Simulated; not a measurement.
# Sr2Cu3S2O2, BLYP: a self-consistent calculation at fixed positions

Program: an electronic-structure code (development build), plane waves with its own PAW datasets. The cell is strained, with displaced atoms. It was generated, and needn't be a real material.

## Input

Lengths are in Å, energies in eV and positions fractional. Keys for the starting density, mixing and convergence are left out.

```yaml
crystal:
  lattice:
    - [0.092897, 4.000364, 0.025429]
    - [3.918384, 0.092897, -0.00075]
    - [2.007382, 1.987542, -9.027496]
  atoms:
    - { symbol: Sr, position: [0.57805, 0.621022, 0.80092] }
    - { symbol: Sr, position: [0.392082, 0.419585, 0.181684] }
    - { symbol: Cu, position: [0.057993, 0.010802, 0.005757] }
    - { symbol: S, position: [0.230451, 0.159567, 0.660484] }
    - { symbol: S, position: [0.880208, 0.860276, 0.345471] }
    - { symbol: Cu, position: [0.293993, 0.768053, 0.510927] }
    - { symbol: Cu, position: [0.777932, 0.246324, 0.481954] }
    - { symbol: O, position: [0.982033, 0.504315, 0.010554] }
    - { symbol: O, position: [0.428101, 0.051724, 0.021134] }
kpoints:
  mp_grid: { grid: [5, 5, 2], shift: [0.5, 0.5, 0.0] }
magnetization:
  spin_polarized: false
scf:
  occupations: { method: fermi_dirac }
  lower_state_search: "off"
hamiltonian:
  pseudopotentials: { kind: paw }
  xc: blyp
basis:
  ecutwfc: 420
```

## Result

- Free energy: -29972.3089 eV per cell, -3330.2565 eV per atom (its zero depends on the PAW datasets)
- Energy extrapolated to zero smearing: -29972.2783 eV per cell
- Valence electrons: 101
- k-points at the start of the run: 26
- Spin: not polarised

Electrons near each atom are the smooth valence density's integral over a sphere (radii in Å: Sr 1.40, Cu 1.40, S 1.32, O 0.95). The spheres may overlap, only waves up to 11 Å⁻¹ are summed, and the values aren't ionic charges.

| Atom | Electrons |
|---|---|
| Sr 1 | 8.10 |
| Sr 2 | 8.17 |
| Cu 3 | 20.08 |
| S 4 | 5.50 |
| S 5 | 5.53 |
| Cu 6 | 18.64 |
| Cu 7 | 18.71 |
| O 8 | 5.67 |
| O 9 | 5.95 |

Long-wave Fourier components of the smooth valence density, as its integral over the cell times exp(-iG·r), in electrons:

| h k l | d, Å | Re | Im |
|---|---|---|---|
| 0 0 1 | 9.039 | -6.06 | -2.21 |
| 0 0 2 | 4.520 | 46.7 | -2.85 |
| 1 0 0 | 3.913 | 6.95 | -9.18 |
| 1 0 1 | 3.892 | 13.1 | -11.3 |
| 0 1 1 | 3.827 | 2.72 | -2.76 |
| 0 1 0 | 3.826 | 12.6 | -1.74 |
| 1 0 -1 | 3.351 | 10.0 | -4.26 |
| 1 0 2 | 3.311 | 3.43 | -3.14 |
| 0 1 2 | 3.284 | 17.6 | -3.40 |
| 0 1 -1 | 3.282 | 12.0 | -1.90 |
| 0 0 3 | 3.013 | -8.05 | -7.79 |
| 1 1 1 | 2.865 | -9.97 | -1.48 |
| 1 1 0 | 2.738 | 31.9 | -13.4 |
| 1 -1 0 | 2.733 | -9.19 | -2.10 |

This state isn't known to be the ground state.
